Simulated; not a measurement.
# CoBe8O9, PBE +U: a self-consistent calculation at fixed positions

Program: an electronic-structure code (development build), plane waves with its own PAW datasets. The cell is a slab in vacuum. It was generated, and needn't be a real material.

## Input

Lengths are in Å, energies in eV and positions fractional. Keys for the starting density, mixing and convergence are left out.

```yaml
crystal:
  lattice:
    - [8.14156235, 0.0, 0.0]
    - [-4.07078117, 7.05079982, 0.0]
    - [0.0, 0.0, 12.0]
  atoms:
    - { symbol: Co, position: [0.0, 0.0, 0.5], spin: 3.0 }
    - { symbol: Be, position: [0.0, 0.333333333, 0.5] }
    - { symbol: Be, position: [0.0, 0.666666667, 0.5] }
    - { symbol: Be, position: [0.333333333, 0.0, 0.5] }
    - { symbol: Be, position: [0.333333333, 0.333333333, 0.5] }
    - { symbol: Be, position: [0.333333333, 0.666666667, 0.5] }
    - { symbol: Be, position: [0.666666667, 0.0, 0.5] }
    - { symbol: Be, position: [0.666666667, 0.333333333, 0.5] }
    - { symbol: Be, position: [0.666666667, 0.666666667, 0.5] }
    - { symbol: O, position: [0.111111111, 0.222222222, 0.5] }
    - { symbol: O, position: [0.111111111, 0.555555556, 0.5] }
    - { symbol: O, position: [0.111111111, 0.888888889, 0.5] }
    - { symbol: O, position: [0.444444444, 0.222222222, 0.5] }
    - { symbol: O, position: [0.444444444, 0.555555556, 0.5] }
    - { symbol: O, position: [0.444444444, 0.888888889, 0.5] }
    - { symbol: O, position: [0.777777778, 0.222222222, 0.5] }
    - { symbol: O, position: [0.777777778, 0.555555556, 0.5] }
    - { symbol: O, position: [0.777777778, 0.888888889, 0.5] }
kpoints:
  mp_grid: { grid: [3, 3, 1], shift: [0.0, 0.0, 0.0] }
magnetization:
  spin_polarized: true
scf:
  occupations: { method: gaussian, width: 0.0143 }
hamiltonian:
  pseudopotentials: { kind: paw }
  xc: pbe
  hubbard:
    projectors: all-electron-ortho-atomic
    sites: [{ species: Co, l: d, u_eff: 4.84 }]
basis:
  ecutwfc: 420
```

## Result

- Free energy: -10989.2688 eV per cell, -610.5149 eV per atom (its zero depends on the PAW datasets)
- Energy extrapolated to zero smearing: -10989.2688 eV per cell
- Valence electrons: 87
- k-points at the start of the run: 5 (the crystal's symmetry wasn't imposed)
- Spin: collinear
- Total spin moment of the cell: about 3.0 μB

Electrons near each atom are the smooth valence density's integral over a sphere (radii in Å: Co 1.39, Be 1.31, O 0.95). The spheres may overlap, only waves up to 11 Å⁻¹ are summed, and the values aren't ionic charges. The spin moments are the program's own, from other spheres that don't overlap.

| Atom | Electrons | Spin moment, μB |
|---|---|---|
| Co 1 | 20.16 | 2.04 |
| Be 2 | 4.39 | 0.01 |
| Be 3 | 4.40 | 0.01 |
| Be 4 | 4.39 | 0.01 |
| Be 5 | 4.39 | 0.01 |
| Be 6 | 4.39 | 0.00 |
| Be 7 | 4.39 | 0.01 |
| Be 8 | 4.38 | 0.00 |
| Be 9 | 4.40 | 0.01 |
| O 10 | 6.09 | 0.11 |
| O 11 | 5.89 | 0.00 |
| O 12 | 6.10 | 0.08 |
| O 13 | 5.89 | 0.00 |
| O 14 | 5.89 | 0.00 |
| O 15 | 5.89 | 0.01 |
| O 16 | 5.89 | 0.00 |
| O 17 | 5.89 | 0.00 |
| O 18 | 6.10 | 0.08 |

Eigenvalues of the Hubbard occupation matrices (spin up; spin down):

- Co 1 3d: 0.93 0.98 0.98 0.99 0.99; 0.11 0.23 0.24 0.90 0.98

Long-wave Fourier components of the smooth valence density, as its integral over the cell times exp(-iG·r), in electrons:

| h k l | d, Å | Re | Im |
|---|---|---|---|
| 0 0 1 | 12.000 | -84.5 | 0.00 |
| 1 0 0 | 7.051 | 14.4 | 0.00 |
| 0 1 0 | 7.051 | 14.4 | 0.04 |
| 1 -1 0 | 7.051 | 14.4 | 0.00 |
| 1 0 1 | 6.079 | -14.1 | 0.01 |
| 1 0 -1 | 6.079 | -14.1 | 0.01 |
| 0 1 1 | 6.079 | -14.1 | -0.04 |
| 0 1 -1 | 6.079 | -14.1 | -0.04 |
| 1 -1 1 | 6.079 | -14.1 | -0.01 |
| 1 -1 -1 | 6.079 | -14.1 | -0.01 |
| 0 0 2 | 6.000 | 77.6 | 0.00 |
| 1 0 2 | 4.569 | 13.4 | -0.01 |
| 1 0 -2 | 4.569 | 13.4 | -0.01 |
| 0 1 2 | 4.569 | 13.4 | 0.02 |

This state isn't known to be the ground state.
